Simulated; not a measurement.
# Ta2O6Ag2, a composed functional: a self-consistent calculation at fixed positions

Program: an electronic-structure code (development build), plane waves with its own PAW datasets. The cell matches entry 8103400 of the Crystallography Open Database, at 1.006 times its volume per atom.

## Input

Lengths are in Å, energies in eV and positions fractional. Keys for the starting density, mixing and convergence are left out.

```yaml
crystal:
  lattice:
    - [5.53949, 0.0, 0.0]
    - [-2.769745, 4.797344, 0.0]
    - [0.0, -3.198226, 4.58139]
  atoms:
    - { symbol: Ta, position: [0.0, 0.0, 0.0] }
    - { symbol: Ta, position: [0.5, 0.0, 0.5] }
    - { symbol: O, position: [0.8108, 0.5117, 0.753] }
    - { symbol: O, position: [0.2413, 0.0521, 0.753] }
    - { symbol: O, position: [0.7009, 0.9422, 0.753] }
    - { symbol: O, position: [0.7413, 0.9422, 0.253] }
    - { symbol: O, position: [0.2009, 0.5117, 0.253] }
    - { symbol: O, position: [0.3108, 0.0521, 0.253] }
    - { symbol: Ag, position: [0.2492, 0.4984, 0.7476] }
    - { symbol: Ag, position: [0.7492, 0.4984, 0.2476] }
kpoints:
  mp_grid: { grid: [4, 5, 4], shift: [0.0, 0.5, 0.5] }
magnetization:
  spin_polarized: false
scf:
  occupations: { method: methfessel_paxton, width: 0.0482 }
  lower_state_search: "off"
hamiltonian:
  pseudopotentials: { kind: paw }
  xc: { exchange: r2scan, correlation: pbe }
basis:
  ecutwfc: 500
```

## Result

- Free energy: -38510.2718 eV per cell, -3851.0272 eV per atom (its zero depends on the PAW datasets)
- Energy extrapolated to zero smearing: -38510.2718 eV per cell
- Valence electrons: 100
- k-points at the start of the run: 40
- Spin: not polarised

Electrons near each atom are the smooth valence density's integral over a sphere (radii in Å: Ta 1.40, O 0.95, Ag 1.40). The spheres may overlap, only waves up to 11 Å⁻¹ are summed, and the values aren't ionic charges.

| Atom | Electrons |
|---|---|
| Ta 1 | 11.77 |
| Ta 2 | 11.77 |
| O 3 | 5.82 |
| O 4 | 5.82 |
| O 5 | 5.82 |
| O 6 | 5.82 |
| O 7 | 5.82 |
| O 8 | 5.82 |
| Ag 9 | 17.85 |
| Ag 10 | 17.85 |

Long-wave Fourier components of the smooth valence density, as its integral over the cell times exp(-iG·r), in electrons:

| h k l | d, Å | Re | Im |
|---|---|---|---|
| 0 1 0 | 3.934 | -4.16 | 0.83 |
| 1 0 -1 | 3.934 | -4.16 | -0.83 |
| 1 -1 1 | 3.934 | -4.16 | 0.83 |
| 0 1 -2 | 2.793 | 28.2 | -1.75 |
| 1 0 1 | 2.793 | 28.2 | 1.75 |
| 1 -1 -1 | 2.793 | 28.2 | -1.75 |
| 1 1 -1 | 2.770 | 26.1 | 0.00 |
| 1 -2 1 | 2.770 | 26.1 | 0.00 |
| 2 -1 0 | 2.770 | 26.1 | 0.00 |
| 1 1 0 | 2.370 | -9.79 | 0.20 |
| 1 1 -2 | 2.370 | 9.79 | 0.20 |
| 1 -2 0 | 2.370 | 9.79 | 0.20 |
| 1 -2 2 | 2.370 | -9.79 | 0.20 |
| 2 -1 1 | 2.370 | 9.79 | -0.20 |

This state isn't known to be the ground state.
